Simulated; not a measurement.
# Ru2Si2Ho, PBE +U: a self-consistent calculation at fixed positions

Program: an electronic-structure code (development build), plane waves with its own PAW datasets. The cell matches entry 1538184 of the Crystallography Open Database, at 0.990 times its volume per atom.

## Input

Lengths are in Å, energies in eV and positions fractional. Keys for the starting density, mixing and convergence are left out.

```yaml
crystal:
  lattice:
    - [-2.06680094, 2.06680094, 4.74115627]
    - [2.06680094, -2.06680094, 4.74115627]
    - [2.06680094, 2.06680094, -4.74115627]
  atoms:
    - { symbol: Ru, position: [0.75, 0.25, 0.5], spin: 2.0 }
    - { symbol: Ru, position: [0.25, 0.75, 0.5], spin: 2.0 }
    - { symbol: Si, position: [0.369, 0.369, 0.0], spin: 0.0 }
    - { symbol: Si, position: [0.631, 0.631, 0.0], spin: 0.0 }
    - { symbol: Ho, position: [0.0, 0.0, 0.0], spin: 4.0 }
kpoints:
  mp_grid: { grid: [5, 5, 6], shift: [0.5, 0.5, 0.0] }
magnetization:
  spin_polarized: true
scf:
  occupations: { method: fermi_dirac, width: 0.0126 }
hamiltonian:
  pseudopotentials: { kind: paw }
  xc: pbe
  hubbard:
    projectors: all-electron-ortho-atomic
    sites:
      - { species: Ho, l: f, u_eff: 3.55 }
      - { species: Ru, l: d, u_eff: 2.8 }
basis:
  ecutwfc: 420
```

## Result

- Free energy: -24347.0707 eV per cell, -4869.4141 eV per atom (its zero depends on the PAW datasets)
- Energy extrapolated to zero smearing: -24347.0705 eV per cell
- Valence electrons: 61
- k-points at the start of the run: 76 (the crystal's symmetry wasn't imposed)
- Spin: collinear
- Total spin moment of the cell: about 4.0 μB

Electrons near each atom are the smooth valence density's integral over a sphere (radii in Å: Ru 1.40, Si 1.40, Ho 1.40). The spheres may overlap, only waves up to 11 Å⁻¹ are summed, and the values aren't ionic charges. The spin moments are the program's own, from other spheres that don't overlap.

| Atom | Electrons | Spin moment, μB |
|---|---|---|
| Ru 1 | 15.62 | -0.01 |
| Ru 2 | 15.62 | -0.01 |
| Si 3 | 4.05 | 0.00 |
| Si 4 | 4.05 | 0.00 |
| Ho 5 | 18.73 | 4.00 |

Long-wave Fourier components of the smooth valence density, as its integral over the cell times exp(-iG·r), in electrons:

| h k l | d, Å | Re | Im |
|---|---|---|---|
| 1 1 -1 | 4.741 | -9.43 | 0.00 |
| 0 1 0 | 3.789 | 12.9 | 0.00 |
| 0 1 -1 | 3.789 | 12.9 | 0.00 |
| 1 0 0 | 3.789 | 12.9 | 0.00 |
| 1 0 -1 | 3.789 | 12.9 | 0.00 |
| 0 0 1 | 2.923 | -3.87 | 0.00 |
| 1 -1 0 | 2.923 | -3.86 | 0.00 |
| 1 2 -2 | 2.511 | 12.5 | 0.00 |
| 1 2 -1 | 2.511 | 12.5 | 0.00 |
| 2 1 -2 | 2.511 | 12.5 | 0.00 |
| 2 1 -1 | 2.511 | 12.5 | 0.00 |
| 0 2 -1 | 2.488 | 27.3 | 0.00 |
| 1 1 0 | 2.488 | 27.3 | 0.00 |
| 1 1 -2 | 2.488 | 27.3 | 0.00 |

This state isn't known to be the ground state. An open f shell has many self-consistent states, and a run often ends in a higher one.
